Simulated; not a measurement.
# Tl2, PBEsol with spin-orbit coupling: a self-consistent calculation at fixed positions

Program: an electronic-structure code (development build), plane waves with its own PAW datasets. The cell is a known structure type with other elements put in, at an estimated volume. It was generated, and needn't be a real material.

## Input

Lengths are in Å, energies in eV and positions fractional. Keys for the starting density, mixing and convergence are left out.

```yaml
crystal:
  lattice:
    - [3.28954827, 2.97446132, 0.01581999]
    - [3.29617878, -2.98169488, 0.04702567]
    - [1.10354365, 0.01456098, -3.03473804]
  atoms:
    - { symbol: Tl, position: [0.247092, 0.290281, 0.813473] }
    - { symbol: Tl, position: [0.676119, 0.697905, 0.255976] }
kpoints:
  mp_grid: { grid: [4, 4, 6], shift: [0.0, 0.0, 0.0] }
magnetization:
  noncollinear: true
  spin_orbit: true
scf:
  occupations: { method: methfessel_paxton, width: 0.2226 }
hamiltonian:
  pseudopotentials: { kind: paw_fr }
  xc: pbesol
basis:
  ecutwfc: 420
```

## Result

- Free energy: -22660.9155 eV per cell, -11330.4577 eV per atom (its zero depends on the PAW datasets)
- Energy extrapolated to zero smearing: -22660.9154 eV per cell
- Valence electrons: 26
- k-points at the start of the run: 52
- Spin: spinor wavefunctions, with every site's spin moment under 0.01 μB

Electrons near each atom are the smooth valence density's integral over a sphere (radii in Å: Tl 1.40). The spheres may overlap, only waves up to 11 Å⁻¹ are summed, and the values aren't ionic charges.

| Atom | Electrons |
|---|---|
| Tl 1 | 11.31 |
| Tl 2 | 11.31 |

Long-wave Fourier components of the smooth valence density, as its integral over the cell times exp(-iG·r), in electrons:

| h k l | d, Å | Re | Im |
|---|---|---|---|
| 0 1 0 | 4.311 | -5.30 | -0.20 |
| 1 0 0 | 4.287 | -3.97 | -0.98 |
| 1 1 0 | 3.105 | -11.9 | -3.41 |
| 0 0 1 | 3.045 | 2.44 | -0.54 |
| 1 -1 0 | 2.978 | 13.3 | 2.76 |
| 1 0 1 | 2.818 | 11.8 | 0.27 |
| 0 1 1 | 2.799 | 11.1 | -2.04 |
| 1 1 1 | 2.662 | -7.64 | -0.46 |
| 0 1 -1 | 2.260 | -9.01 | -2.35 |
| 1 0 -1 | 2.244 | -8.29 | -4.10 |
| 0 2 0 | 2.155 | -7.23 | -0.54 |
| 2 0 0 | 2.143 | -6.86 | -3.60 |
| 1 -1 1 | 2.140 | 0.94 | -0.01 |
| 1 -1 -1 | 2.118 | 1.85 | 0.83 |

This state isn't known to be the ground state.
